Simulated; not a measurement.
# Sr2F2Zn2Sb2, PBE: a self-consistent calculation at fixed positions

Program: an electronic-structure code (development build), plane waves with its own PAW datasets. The cell is a known structure type with other elements put in, at an estimated volume. It was generated, and needn't be a real material.

## Input

Lengths are in Å, energies in eV and positions fractional. Keys for the starting density, mixing and convergence are left out.

```yaml
crystal:
  lattice:
    - [4.382801, 0.0, 0.0]
    - [0.0, 4.382801, 0.0]
    - [0.0, 0.0, 9.656519]
  atoms:
    - { symbol: Sr, position: [0.75, 0.75, 0.35079] }
    - { symbol: Sr, position: [0.25, 0.25, 0.64921] }
    - { symbol: F, position: [0.25, 0.75, 0.5] }
    - { symbol: F, position: [0.75, 0.25, 0.5] }
    - { symbol: Zn, position: [0.25, 0.75, 0.0] }
    - { symbol: Zn, position: [0.75, 0.25, 0.0] }
    - { symbol: Sb, position: [0.25, 0.25, 0.16604] }
    - { symbol: Sb, position: [0.75, 0.75, 0.83396] }
kpoints:
  mp_grid: { grid: [4, 4, 2], shift: [0.5, 0.5, 0.5] }
magnetization:
  spin_polarized: false
scf:
  occupations: { method: fermi_dirac, width: 0.0247 }
  lower_state_search: "off"
hamiltonian:
  pseudopotentials: { kind: paw }
  xc: pbe
basis:
  ecutwfc: 420
```

## Result

- Free energy: -28320.8689 eV per cell, -3540.1086 eV per atom (its zero depends on the PAW datasets)
- Energy extrapolated to zero smearing: -28320.8689 eV per cell
- Valence electrons: 88
- k-points at the start of the run: 3
- Spin: not polarised

Electrons near each atom are the smooth valence density's integral over a sphere (radii in Å: Sr 1.40, F 0.96, Zn 1.40, Sb 1.40). The spheres may overlap, only waves up to 11 Å⁻¹ are summed, and the values aren't ionic charges.

| Atom | Electrons |
|---|---|
| Sr 1 | 7.94 |
| Sr 2 | 7.94 |
| F 3 | 6.69 |
| F 4 | 6.69 |
| Zn 5 | 11.24 |
| Zn 6 | 11.24 |
| Sb 7 | 13.24 |
| Sb 8 | 13.24 |

Long-wave Fourier components of the smooth valence density, as its integral over the cell times exp(-iG·r), in electrons:

| h k l | d, Å | Re | Im |
|---|---|---|---|
| 0 0 1 | 9.656 | 12.8 | 0.00 |
| 0 0 2 | 4.828 | 17.3 | 0.00 |
| 0 1 1 | 3.991 | -9.14 | 0.00 |
| 0 1 -1 | 3.991 | 9.14 | 0.00 |
| 1 0 1 | 3.991 | -9.14 | 0.00 |
| 1 0 -1 | 3.991 | 9.14 | 0.00 |
| 0 1 2 | 3.245 | -26.1 | 0.00 |
| 0 1 -2 | 3.245 | 26.1 | 0.00 |
| 1 0 2 | 3.245 | -26.1 | 0.00 |
| 1 0 -2 | 3.245 | 26.1 | 0.00 |
| 0 0 3 | 3.219 | -3.39 | 0.00 |
| 1 1 0 | 3.099 | 0.56 | 0.00 |
| 1 -1 0 | 3.099 | -0.56 | 0.00 |
| 1 1 1 | 2.951 | 2.27 | 0.00 |

This state isn't known to be the ground state.
